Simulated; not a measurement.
# Se4Fe2K2, B3LYP: a self-consistent calculation at fixed positions

Program: an electronic-structure code (development build), plane waves with its own PAW datasets. The cell is a known structure type with other elements put in, at an estimated volume. It was generated, and needn't be a real material.

## Input

Lengths are in Å, energies in eV and positions fractional. Keys for the starting density, mixing and convergence are left out.

```yaml
crystal:
  lattice:
    - [3.640985, 5.825576, 0.0]
    - [3.640985, -5.825576, 0.0]
    - [2.134485, 0.0, -5.153104]
  atoms:
    - { symbol: Se, position: [0.306, 0.084, 0.9] }
    - { symbol: Se, position: [0.916, 0.694, 0.6] }
    - { symbol: Se, position: [0.694, 0.916, 0.1] }
    - { symbol: Se, position: [0.084, 0.306, 0.4] }
    - { symbol: Fe, position: [0.992, 0.008, 0.75] }
    - { symbol: Fe, position: [0.008, 0.992, 0.25] }
    - { symbol: K, position: [0.355, 0.645, 0.75] }
    - { symbol: K, position: [0.645, 0.355, 0.25] }
kpoints:
  mp_grid: { grid: [2, 2, 2], shift: [0, 0, 0] }
magnetization:
  spin_polarized: false
scf:
  occupations: { method: gaussian, width: 0.0138 }
hamiltonian:
  pseudopotentials: { kind: paw }
  xc: b3lyp
basis:
  ecutwfc: 420
```

## Result

The hybrid ran on the mesh above. Its free energy and density were then corrected to a 3×3×4 mesh, by adding the change that a BLYP run showed between the two meshes.

- Free energy: -33979.6148 eV per cell, -4247.4519 eV per atom (its zero depends on the PAW datasets)
- Valence electrons: 114
- k-points at the start of the run: 6
- Spin: not polarised

Electrons near each atom are the smooth valence density's integral over a sphere (radii in Å: Se 1.40, Fe 1.40, K 1.40). The spheres may overlap, only waves up to 11 Å⁻¹ are summed, and the values aren't ionic charges.

| Atom | Electrons |
|---|---|
| Se 1 | 15.11 |
| Se 2 | 15.11 |
| Se 3 | 15.11 |
| Se 4 | 15.11 |
| Fe 5 | 15.96 |
| Fe 6 | 15.96 |
| K 7 | 7.79 |
| K 8 | 7.79 |

Long-wave Fourier components of the smooth valence density, as its integral over the cell times exp(-iG·r), in electrons:

| h k l | d, Å | Re | Im |
|---|---|---|---|
| 0 1 0 | 5.826 | 34.7 | 0.00 |
| 1 0 0 | 5.826 | 34.7 | 0.00 |
| 1 -1 0 | 5.826 | 35.1 | 0.00 |
| 0 1 1 | 4.712 | 10.3 | 0.00 |
| 1 0 1 | 4.712 | -10.3 | 0.00 |
| 1 -1 1 | 3.860 | 14.7 | 0.00 |
| 1 -1 -1 | 3.860 | -14.7 | 0.00 |
| 1 1 0 | 3.364 | -0.56 | 0.00 |
| 1 -2 0 | 3.364 | 26.1 | 0.00 |
| 2 -1 0 | 3.364 | 26.1 | 0.00 |
| 0 1 -1 | 3.348 | 36.3 | 0.00 |
| 1 0 -1 | 3.348 | -36.3 | 0.00 |
| 1 -2 -1 | 3.101 | 21.1 | 0.00 |
| 2 -1 1 | 3.101 | -21.1 | 0.00 |

This state isn't known to be the ground state.
